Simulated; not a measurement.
# Er2S4Tl2, r2SCAN: a self-consistent calculation at fixed positions

Program: an electronic-structure code (development build), plane waves with its own PAW datasets. The cell matches entry 1527313 of the Crystallography Open Database, at 1.027 times its volume per atom.

## Input

Lengths are in Å, energies in eV and positions fractional. Keys for the starting density, mixing and convergence are left out.

```yaml
crystal:
  lattice:
    - [0.0, 2.30707797, 15.09212836]
    - [3.99598399, 0.0, 0.0]
    - [0.0, -2.30707797, 7.54606418]
  atoms:
    - { symbol: Er, position: [0.0, 0.0, 0.0], spin: 3.0 }
    - { symbol: Er, position: [0.5, 0.5, 0.0], spin: -3.0 }
    - { symbol: S, position: [0.27, 0.0, 0.27] }
    - { symbol: S, position: [0.77, 0.5, 0.27] }
    - { symbol: S, position: [0.23, 0.5, 0.73] }
    - { symbol: S, position: [0.73, 0.0, 0.73] }
    - { symbol: Tl, position: [0.0, 0.5, 0.5] }
    - { symbol: Tl, position: [0.5, 0.0, 0.5] }
kpoints:
  mp_grid: { grid: [3, 5, 5], shift: [0.5, 0.0, 0.0] }
magnetization:
  spin_polarized: true
scf:
  occupations: { method: cold, width: 0.0615 }
hamiltonian:
  pseudopotentials: { kind: paw }
  xc: r2scan
basis:
  ecutwfc: 500
```

## Result

- Free energy: -50753.2568 eV per cell, -6344.1571 eV per atom (its zero depends on the PAW datasets)
- Energy extrapolated to zero smearing: -50753.2568 eV per cell
- Valence electrons: 94
- k-points at the start of the run: 24
- Spin: collinear
- Total spin moment of the cell: about 0.0 μB

Electrons near each atom are the smooth valence density's integral over a sphere (radii in Å: Er 1.40, S 1.32, Tl 1.40). The spheres may overlap, only waves up to 11 Å⁻¹ are summed, and the values aren't ionic charges. The spin moments are the program's own, from other spheres that don't overlap.

| Atom | Electrons | Spin moment, μB |
|---|---|---|
| Er 1 | 19.79 | 2.95 |
| Er 2 | 19.79 | -2.95 |
| S 3 | 5.40 | 0.00 |
| S 4 | 5.40 | 0.00 |
| S 5 | 5.40 | 0.00 |
| S 6 | 5.40 | 0.00 |
| Tl 7 | 11.14 | 0.00 |
| Tl 8 | 11.14 | 0.00 |

Long-wave Fourier components of the smooth valence density, as its integral over the cell times exp(-iG·r), in electrons:

| h k l | d, Å | Re | Im |
|---|---|---|---|
| 2 0 1 | 7.546 | 25.2 | 0.00 |
| 4 0 2 | 3.773 | 38.8 | 0.00 |
| 1 1 0 | 3.421 | 13.6 | 0.00 |
| 1 -1 0 | 3.421 | 13.6 | 0.00 |
| 0 0 1 | 3.421 | 13.6 | 0.00 |
| 1 1 1 | 3.309 | 33.5 | 0.00 |
| 1 -1 1 | 3.309 | 33.5 | 0.00 |
| 2 0 0 | 3.309 | 33.5 | 0.00 |
| 3 1 1 | 2.952 | 51.2 | 0.00 |
| 3 -1 1 | 2.952 | 51.2 | 0.00 |
| 2 0 2 | 2.952 | 51.2 | 0.00 |
| 3 1 2 | 2.749 | 9.10 | 0.00 |
| 3 -1 2 | 2.749 | 9.10 | 0.00 |
| 4 0 1 | 2.749 | 9.09 | 0.00 |

This state isn't known to be the ground state. An open f shell has many self-consistent states, and a run often ends in a higher one.
